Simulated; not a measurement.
# HfNO3, a composed functional: a self-consistent calculation at fixed positions

Program: an electronic-structure code (development build), plane waves with its own PAW datasets. The system is an isolated atom, molecule or cluster in a periodic box.

## Input

Lengths are in Å, energies in eV and positions fractional. Keys for the starting density, mixing and convergence are left out.

```yaml
crystal:
  lattice:
    - [11.4298, 0.0, 0.0]
    - [0.0, 11.491326, 0.0]
    - [0.0, 0.0, 11.807582]
  atoms:
    - { symbol: Hf, position: [0.521727337, 0.471907933, 0.487977729] }
    - { symbol: "N", position: [0.357609829, 0.520609413, 0.472941387] }
    - { symbol: O, position: [0.642390171, 0.644304833, 0.484958248] }
    - { symbol: O, position: [0.587697477, 0.355695167, 0.346168155] }
    - { symbol: O, position: [0.562271672, 0.395762911, 0.653831845] }
kpoints:
  mp_grid: { grid: [1, 1, 1], shift: [0.0, 0.0, 0.0] }
magnetization:
  spin_polarized: true
scf:
  occupations: { method: fermi_dirac }
hamiltonian:
  pseudopotentials: { kind: paw }
  xc: { exchange: { b88: 0.54, pbe: 0.46 }, correlation: vwn5 }
basis:
  ecutwfc: 420
```

## Result

- Free energy: -17934.5504 eV per cell, -3586.9101 eV per atom (its zero depends on the PAW datasets)
- Energy extrapolated to zero smearing: -17934.4815 eV per cell
- Valence electrons: 49
- k-points at the start of the run: 1
- Spin: collinear
- Total spin moment of the cell: about 5.0 μB

Electrons near each atom are the smooth valence density's integral over a sphere (radii in Å: Hf 1.40, N 1.02, O 0.95). The spheres may overlap, only waves up to 11 Å⁻¹ are summed, and the values aren't ionic charges. The spin moments are the program's own, from other spheres that don't overlap.

| Atom | Electrons | Spin moment, μB |
|---|---|---|
| Hf 1 | 23.94 | -0.05 |
| N 2 | 4.45 | 1.25 |
| O 3 | 5.22 | 1.19 |
| O 4 | 5.27 | 1.01 |
| O 5 | 5.31 | 0.90 |

Long-wave Fourier components of the smooth valence density, as its integral over the cell times exp(-iG·r), in electrons:

| h k l | d, Å | Re | Im |
|---|---|---|---|
| 0 0 1 | 11.808 | -42.2 | -3.23 |
| 0 1 0 | 11.491 | -41.2 | -7.39 |
| 1 0 0 | 11.430 | -41.8 | 9.64 |
| 0 1 1 | 8.235 | 35.7 | 5.60 |
| 0 1 -1 | 8.235 | 37.0 | 1.55 |
| 1 0 1 | 8.212 | 36.7 | -4.85 |
| 1 0 -1 | 8.212 | 35.3 | -9.33 |
| 1 1 0 | 8.104 | 37.0 | 2.23 |
| 1 -1 0 | 8.104 | 34.5 | -14.1 |
| 1 1 1 | 6.681 | -30.7 | -2.60 |
| 1 1 -1 | 6.681 | -31.7 | 1.43 |
| 1 -1 1 | 6.681 | -32.4 | 8.40 |
| 1 -1 -1 | 6.681 | -31.5 | 9.82 |
| 0 0 2 | 5.904 | 28.0 | 5.97 |

This state isn't known to be the ground state.
